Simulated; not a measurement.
# B4COCl6, PBE: a self-consistent calculation at fixed positions

Program: an electronic-structure code (development build), plane waves with its own PAW datasets. The cell is a slab in vacuum. It was generated, and needn't be a real material.

## Input

Lengths are in Å, energies in eV and positions fractional. Keys for the starting density, mixing and convergence are left out.

```yaml
crystal:
  lattice:
    - [6.938701, 0.0, 0.0]
    - [-2.088853, -6.63686, 0.0]
    - [0.0, 0.0, 14.89237]
  atoms:
    - { symbol: B, position: [0.152768, 0.151987, 0.149271] }
    - { symbol: B, position: [0.160908, 0.903878, 0.157985] }
    - { symbol: B, position: [0.897935, 0.142645, 0.151384] }
    - { symbol: B, position: [0.26848, 0.274153, 0.051567] }
    - { symbol: C, position: [0.246426, 0.246669, 0.222828] }
    - { symbol: O, position: [0.345212, 0.338107, 0.286675] }
    - { symbol: Cl, position: [0.038095, 0.717163, 0.076719] }
    - { symbol: Cl, position: [0.71505, 0.029466, 0.07711] }
    - { symbol: Cl, position: [0.75, 0.754727, 0.35308] }
    - { symbol: Cl, position: [0.283006, 0.815073, 0.240431] }
    - { symbol: Cl, position: [0.833809, 0.277902, 0.242596] }
    - { symbol: Cl, position: [0.462724, 0.467666, 0.056563] }
kpoints:
  mp_grid: { grid: [3, 3, 1], shift: [0.0, 0.5, 0.0] }
magnetization:
  spin_polarized: false
scf:
  occupations: { method: fermi_dirac }
  lower_state_search: "off"
hamiltonian:
  pseudopotentials: { kind: paw }
  xc: pbe
basis:
  ecutwfc: 420
```

## Result

- Free energy: -7919.2191 eV per cell, -659.9349 eV per atom (its zero depends on the PAW datasets)
- Energy extrapolated to zero smearing: -7919.0771 eV per cell
- Valence electrons: 64
- k-points at the start of the run: 5
- Spin: not polarised

Electrons near each atom are the smooth valence density's integral over a sphere (radii in Å: B 1.15, C 1.06, O 0.95, Cl 1.28). The spheres may overlap, only waves up to 11 Å⁻¹ are summed, and the values aren't ionic charges.

| Atom | Electrons |
|---|---|
| B 1 | 4.02 |
| B 2 | 3.27 |
| B 3 | 3.33 |
| B 4 | 3.06 |
| C 5 | 4.76 |
| O 6 | 5.78 |
| Cl 7 | 6.32 |
| Cl 8 | 6.39 |
| Cl 9 | 5.99 |
| Cl 10 | 6.36 |
| Cl 11 | 6.30 |
| Cl 12 | 6.42 |

Long-wave Fourier components of the smooth valence density, as its integral over the cell times exp(-iG·r), in electrons:

| h k l | d, Å | Re | Im |
|---|---|---|---|
| 0 0 1 | 14.892 | 21.7 | -45.3 |
| 0 0 2 | 7.446 | -11.4 | -16.9 |
| 0 1 0 | 6.637 | 2.22 | -3.75 |
| 1 0 0 | 6.619 | 2.02 | -4.52 |
| 0 1 1 | 6.062 | -2.60 | -6.47 |
| 0 1 -1 | 6.062 | 6.36 | -1.05 |
| 1 0 1 | 6.048 | -3.00 | -6.96 |
| 1 0 -1 | 6.048 | 6.84 | -1.88 |
| 1 -1 0 | 5.602 | 9.21 | 1.05 |
| 1 -1 1 | 5.244 | 0.59 | -4.29 |
| 1 -1 -1 | 5.244 | -0.94 | 4.93 |
| 0 0 3 | 4.964 | 3.91 | -3.48 |
| 0 1 2 | 4.955 | -7.08 | 1.20 |
| 0 1 -2 | 4.955 | 2.93 | 11.8 |

This state isn't known to be the ground state.
